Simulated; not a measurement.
# Mo2InO8Rb, PBEsol with spin-orbit coupling: a self-consistent calculation at fixed positions

Program: an electronic-structure code (development build), plane waves with its own PAW datasets. The cell matches entry 1524298 of the Crystallography Open Database, at 1.019 times its volume per atom.

## Input

Lengths are in Å, energies in eV and positions fractional. Keys for the starting density, mixing and convergence are left out.

```yaml
crystal:
  lattice:
    - [5.85379, 0.0, 0.0]
    - [-2.926895, 5.069531, 0.0]
    - [0.0, 0.0, 7.671212]
  atoms:
    - { symbol: Mo, position: [0.3333, 0.6667, 0.24013] }
    - { symbol: Mo, position: [0.6667, 0.3333, 0.75987] }
    - { symbol: In, position: [0.0, 0.0, 0.0] }
    - { symbol: O, position: [0.3333, 0.6667, 0.4935] }
    - { symbol: O, position: [0.6667, 0.3333, 0.5065] }
    - { symbol: Rb, position: [0.0, 0.0, 0.5] }
    - { symbol: O, position: [0.151, 0.302, 0.1738] }
    - { symbol: O, position: [0.698, 0.849, 0.1738] }
    - { symbol: O, position: [0.151, 0.849, 0.1738] }
    - { symbol: O, position: [0.302, 0.151, 0.8262] }
    - { symbol: O, position: [0.849, 0.698, 0.8262] }
    - { symbol: O, position: [0.849, 0.151, 0.8262] }
kpoints:
  mp_grid: { grid: [4, 4, 3], shift: [0.0, 0.0, 0.0] }
magnetization:
  noncollinear: true
  spin_orbit: true
scf:
  occupations: { method: fermi_dirac, width: 0.1272 }
hamiltonian:
  pseudopotentials: { kind: paw_fr }
  xc: pbesol
basis:
  ecutwfc: 420
```

## Result

- Free energy: -23027.8519 eV per cell, -1918.9877 eV per atom (its zero depends on the PAW datasets)
- Energy extrapolated to zero smearing: -23027.8518 eV per cell
- Valence electrons: 98
- k-points at the start of the run: 17
- Spin: spinor wavefunctions, with every site's spin moment under 0.01 μB

Electrons near each atom are the smooth valence density's integral over a sphere (radii in Å: Mo 1.40, In 1.40, O 0.95, Rb 1.40). The spheres may overlap, only waves up to 11 Å⁻¹ are summed, and the values aren't ionic charges.

| Atom | Electrons |
|---|---|
| Mo 1 | 13.01 |
| Mo 2 | 13.01 |
| In 3 | 12.16 |
| O 4 | 5.45 |
| O 5 | 5.45 |
| Rb 6 | 7.46 |
| O 7 | 5.64 |
| O 8 | 5.64 |
| O 9 | 5.64 |
| O 10 | 5.64 |
| O 11 | 5.64 |
| O 12 | 5.64 |

Long-wave Fourier components of the smooth valence density, as its integral over the cell times exp(-iG·r), in electrons:

| h k l | d, Å | Re | Im |
|---|---|---|---|
| 0 0 1 | 7.671 | 9.70 | 0.00 |
| 0 1 0 | 5.069 | 9.85 | 0.00 |
| 1 0 0 | 5.069 | 9.85 | 0.00 |
| 1 -1 0 | 5.069 | 9.84 | 0.00 |
| 0 1 1 | 4.229 | 35.7 | 0.00 |
| 0 1 -1 | 4.229 | -11.3 | 0.00 |
| 1 0 1 | 4.229 | -11.3 | 0.00 |
| 1 0 -1 | 4.229 | 35.7 | 0.00 |
| 1 -1 1 | 4.229 | 35.7 | 0.00 |
| 1 -1 -1 | 4.229 | -11.2 | 0.00 |
| 0 0 2 | 3.836 | -11.3 | 0.00 |
| 0 1 2 | 3.059 | 16.5 | 0.00 |
| 0 1 -2 | 3.059 | 4.62 | 0.00 |
| 1 0 2 | 3.059 | 4.62 | 0.00 |

This state isn't known to be the ground state.
